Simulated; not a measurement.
# Ga4Sr3Sn4, r2SCAN: a self-consistent calculation at fixed positions

Program: an electronic-structure code (development build), plane waves with its own PAW datasets. The cell is a crystal's, with a point defect. It was generated, and needn't be a real material.

## Input

Lengths are in Å, energies in eV and positions fractional. Keys for the starting density, mixing and convergence are left out.

```yaml
crystal:
  lattice:
    - [4.461539, -0.042644, -0.023133]
    - [-2.2677, 3.906177, 0.012854]
    - [-0.094848, 0.006098, 18.104215]
  atoms:
    - { symbol: Ga, position: [0.335418, 0.659148, 0.162026] }
    - { symbol: Ga, position: [0.670135, 0.305386, 0.662117] }
    - { symbol: Ga, position: [0.311547, 0.653977, 0.337245] }
    - { symbol: Ga, position: [0.673229, 0.345578, 0.840717] }
    - { symbol: Sr, position: [0.983557, 0.005924, 0.499941] }
    - { symbol: Sn, position: [0.334937, 0.661864, 0.616304] }
    - { symbol: Sn, position: [0.659777, 0.327152, 0.118471] }
    - { symbol: Sn, position: [0.341426, 0.661434, 0.880767] }
    - { symbol: Sn, position: [0.669734, 0.349692, 0.378894] }
    - { symbol: Sr, position: [0.000789, 0.000982, 0.248793] }
    - { symbol: Sr, position: [0.980118, 0.972275, 0.749388] }
kpoints:
  mp_grid: { grid: [5, 5, 1], shift: [0.5, 0.0, 0.5] }
magnetization:
  spin_polarized: false
scf:
  occupations: { method: fermi_dirac, width: 0.0799 }
  lower_state_search: "off"
hamiltonian:
  pseudopotentials: { kind: paw }
  xc: r2scan
basis:
  ecutwfc: 500
```

## Result

- Free energy: -49984.9520 eV per cell, -4544.0865 eV per atom (its zero depends on the PAW datasets)
- Energy extrapolated to zero smearing: -49984.8985 eV per cell
- Valence electrons: 138
- k-points at the start of the run: 13
- Spin: not polarised

Electrons near each atom are the smooth valence density's integral over a sphere (radii in Å: Ga 1.40, Sr 1.40, Sn 1.40). The spheres may overlap, only waves up to 11 Å⁻¹ are summed, and the values aren't ionic charges.

| Atom | Electrons |
|---|---|
| Ga 1 | 12.13 |
| Ga 2 | 12.13 |
| Ga 3 | 12.15 |
| Ga 4 | 12.12 |
| Sr 5 | 8.00 |
| Sn 6 | 12.42 |
| Sn 7 | 12.26 |
| Sn 8 | 12.27 |
| Sn 9 | 12.42 |
| Sr 10 | 8.17 |
| Sr 11 | 8.16 |

Long-wave Fourier components of the smooth valence density, as its integral over the cell times exp(-iG·r), in electrons:

| h k l | d, Å | Re | Im |
|---|---|---|---|
| 0 0 1 | 18.104 | -9.41 | -0.41 |
| 0 0 2 | 9.052 | -26.8 | 0.00 |
| 0 0 3 | 6.035 | -7.86 | 1.30 |
| 0 0 4 | 4.526 | -48.4 | -0.79 |
| 1 -1 0 | 3.901 | -22.1 | 1.71 |
| 0 1 0 | 3.884 | -23.9 | -0.20 |
| 1 0 0 | 3.837 | -21.5 | 1.27 |
| 1 -1 -1 | 3.821 | -10.3 | -0.30 |
| 1 -1 1 | 3.806 | 1.47 | -1.94 |
| 0 1 1 | 3.798 | 0.23 | 1.90 |
| 0 1 -1 | 3.797 | -12.2 | -1.71 |
| 1 0 -1 | 3.760 | 1.98 | 0.62 |
| 1 0 1 | 3.747 | -15.8 | -0.58 |
| 0 0 5 | 3.621 | -6.35 | 0.63 |

This state isn't known to be the ground state.
